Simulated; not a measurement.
# Si2Cu2Lu2, a composed functional: a self-consistent calculation at fixed positions

Program: an electronic-structure code (development build), plane waves with its own PAW datasets. The cell is strained, with displaced atoms. It was generated, and needn't be a real material.

## Input

Lengths are in Å, energies in eV and positions fractional. Keys for the starting density, mixing and convergence are left out.

```yaml
crystal:
  lattice:
    - [2.047288, 3.552797, -0.019562]
    - [-2.057993, 3.558977, -0.015992]
    - [-0.006085, -0.034991, 6.919472]
  atoms:
    - { symbol: Si, position: [0.353941, 0.312285, 0.757904] }
    - { symbol: Si, position: [0.654803, 0.67629, 0.259514] }
    - { symbol: Cu, position: [0.341389, 0.317017, 0.249483], spin: 1.0 }
    - { symbol: Cu, position: [0.654708, 0.642132, 0.754981], spin: 1.0 }
    - { symbol: Lu, position: [0.986571, 0.98388, 0.012856] }
    - { symbol: Lu, position: [0.00177, 0.99217, 0.492365] }
kpoints:
  mp_grid: { grid: [3, 3, 2], shift: [0, 0, 0] }
magnetization:
  spin_polarized: true
scf:
  occupations: { method: fermi_dirac, width: 0.0766 }
hamiltonian:
  pseudopotentials: { kind: paw }
  xc:
    exchange: pbe
    correlation: pbe
    exx: { coeff: 0.232, omega: 0.307 }
basis:
  ecutwfc: 420
```

## Result

The hybrid ran on the mesh above. Its free energy and density were then corrected to a 5×5×3 mesh, by adding the change that a PBE run showed between the two meshes.

- Free energy: -43988.9488 eV per cell, -7331.4915 eV per atom (its zero depends on the PAW datasets)
- Valence electrons: 96
- k-points at the start of the run: 10
- Spin: collinear, with every site's spin moment under 0.01 μB

Electrons near each atom are the smooth valence density's integral over a sphere (radii in Å: Si 1.40, Cu 1.40, Lu 1.40). The spheres may overlap, only waves up to 11 Å⁻¹ are summed, and the values aren't ionic charges.

| Atom | Electrons |
|---|---|
| Si 1 | 3.58 |
| Si 2 | 3.65 |
| Cu 3 | 18.97 |
| Cu 4 | 18.91 |
| Lu 5 | 22.92 |
| Lu 6 | 22.91 |

Long-wave Fourier components of the smooth valence density, as the integral over the cell of the density times exp(-iG·r), in electrons:

| h k l | d, Å | Re | Im |
|---|---|---|---|
| 0 0 1 | 6.919 | 0.54 | -2.94 |
| 0 1 0 | 3.560 | 19.9 | 0.69 |
| 1 1 0 | 3.556 | 22.5 | 2.32 |
| 1 0 0 | 3.551 | 18.2 | 1.23 |
| 0 0 2 | 3.460 | 2.68 | 0.03 |
| 1 1 -1 | 3.176 | -25.4 | 0.77 |
| 0 1 -1 | 3.170 | 22.3 | 6.57 |
| 1 0 -1 | 3.167 | 22.3 | 4.55 |
| 0 1 1 | 3.161 | -23.2 | -4.37 |
| 1 0 1 | 3.151 | -23.1 | -0.73 |
| 1 1 1 | 3.150 | 24.4 | 3.86 |
| 1 1 -2 | 2.492 | 40.1 | 6.08 |
| 1 0 -2 | 2.486 | 45.8 | 2.74 |
| 0 1 -2 | 2.485 | 44.6 | 5.56 |

This state isn't known to be the ground state.
